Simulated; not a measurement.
# Gd2O4Rb2, a composed functional +U: a self-consistent calculation at fixed positions

Program: an electronic-structure code (development build), plane waves with its own PAW datasets. The cell is strained, with displaced atoms. It was generated, and needn't be a real material.

## Input

Lengths are in Å, energies in eV and positions fractional. Keys for the starting density, mixing and convergence are left out.

```yaml
crystal:
  lattice:
    - [5.378858, 3.119944, -0.008566]
    - [-1.854941, 3.227311, 0.059539]
    - [-1.886588, 1.183967, 6.754755]
  atoms:
    - { symbol: Gd, position: [0.278032, 0.205844, 0.478629] }
    - { symbol: Gd, position: [0.749035, 0.80861, 0.495632] }
    - { symbol: O, position: [0.119234, 0.65825, 0.663407] }
    - { symbol: O, position: [0.628503, 0.143861, 0.653054] }
    - { symbol: O, position: [0.438396, 0.823409, 0.335813] }
    - { symbol: O, position: [0.872947, 0.293854, 0.346419] }
    - { symbol: Rb, position: [0.007147, 0.993738, 0.994782] }
    - { symbol: Rb, position: [0.550498, 0.495156, 0.001709] }
kpoints:
  mp_grid: { grid: [3, 5, 3], shift: [0.5, 0.0, 0.5] }
magnetization:
  spin_polarized: false
scf:
  occupations: { method: fermi_dirac }
hamiltonian:
  pseudopotentials: { kind: paw }
  xc:
    exchange: { pbe: { weight: 1.0, kappa: 0.55, mu: 0.2606 } }
    correlation: { pbe: { weight: 1.0, beta: 0.0322 } }
  hubbard:
    projectors: all-electron-ortho-atomic
    sites: [{ species: Gd, l: f, u_eff: 4.48 }]
basis:
  ecutwfc: 420
```

## Result

- Free energy: -27649.3802 eV per cell, -3456.1725 eV per atom (its zero depends on the PAW datasets)
- Energy extrapolated to zero smearing: -27649.2730 eV per cell
- Valence electrons: 78
- k-points at the start of the run: 23
- Spin: not polarised

Electrons near each atom are the smooth valence density's integral over a sphere (radii in Å: Gd 1.40, O 0.95, Rb 1.40). The spheres may overlap, only waves up to 11 Å⁻¹ are summed, and the values aren't ionic charges.

| Atom | Electrons |
|---|---|
| Gd 1 | 15.85 |
| Gd 2 | 16.22 |
| O 3 | 5.56 |
| O 4 | 5.67 |
| O 5 | 5.69 |
| O 6 | 5.66 |
| Rb 7 | 7.46 |
| Rb 8 | 7.48 |

Eigenvalues of the Hubbard occupation matrices (for one spin):

- Gd 1 4f: 0.00 0.01 0.02 0.68 1.00 1.00 1.00
- Gd 2 4f: 0.01 0.04 0.05 0.48 1.00 1.00 1.00

Long-wave Fourier components of the smooth valence density, as its integral over the cell times exp(-iG·r), in electrons:

| h k l | d, Å | Re | Im |
|---|---|---|---|
| 0 0 1 | 6.721 | -29.3 | -2.32 |
| 1 0 0 | 6.143 | -3.49 | 4.35 |
| 1 0 -1 | 4.931 | 3.30 | -2.33 |
| 1 0 1 | 4.220 | 3.22 | 1.91 |
| 0 1 1 | 3.616 | -10.1 | -0.09 |
| 0 1 0 | 3.557 | 8.80 | -0.42 |
| 0 0 2 | 3.361 | 23.8 | 3.87 |
| 1 -1 -1 | 3.162 | -7.37 | -0.34 |
| 1 0 -2 | 3.162 | -2.41 | 2.53 |
| 1 1 0 | 3.146 | -8.88 | 1.98 |
| 1 1 1 | 3.072 | 11.9 | -2.88 |
| 2 0 0 | 3.071 | -9.60 | -0.74 |
| 1 -1 0 | 3.014 | 10.8 | 1.11 |
| 2 0 -1 | 2.973 | 11.2 | -4.64 |

This state isn't known to be the ground state.
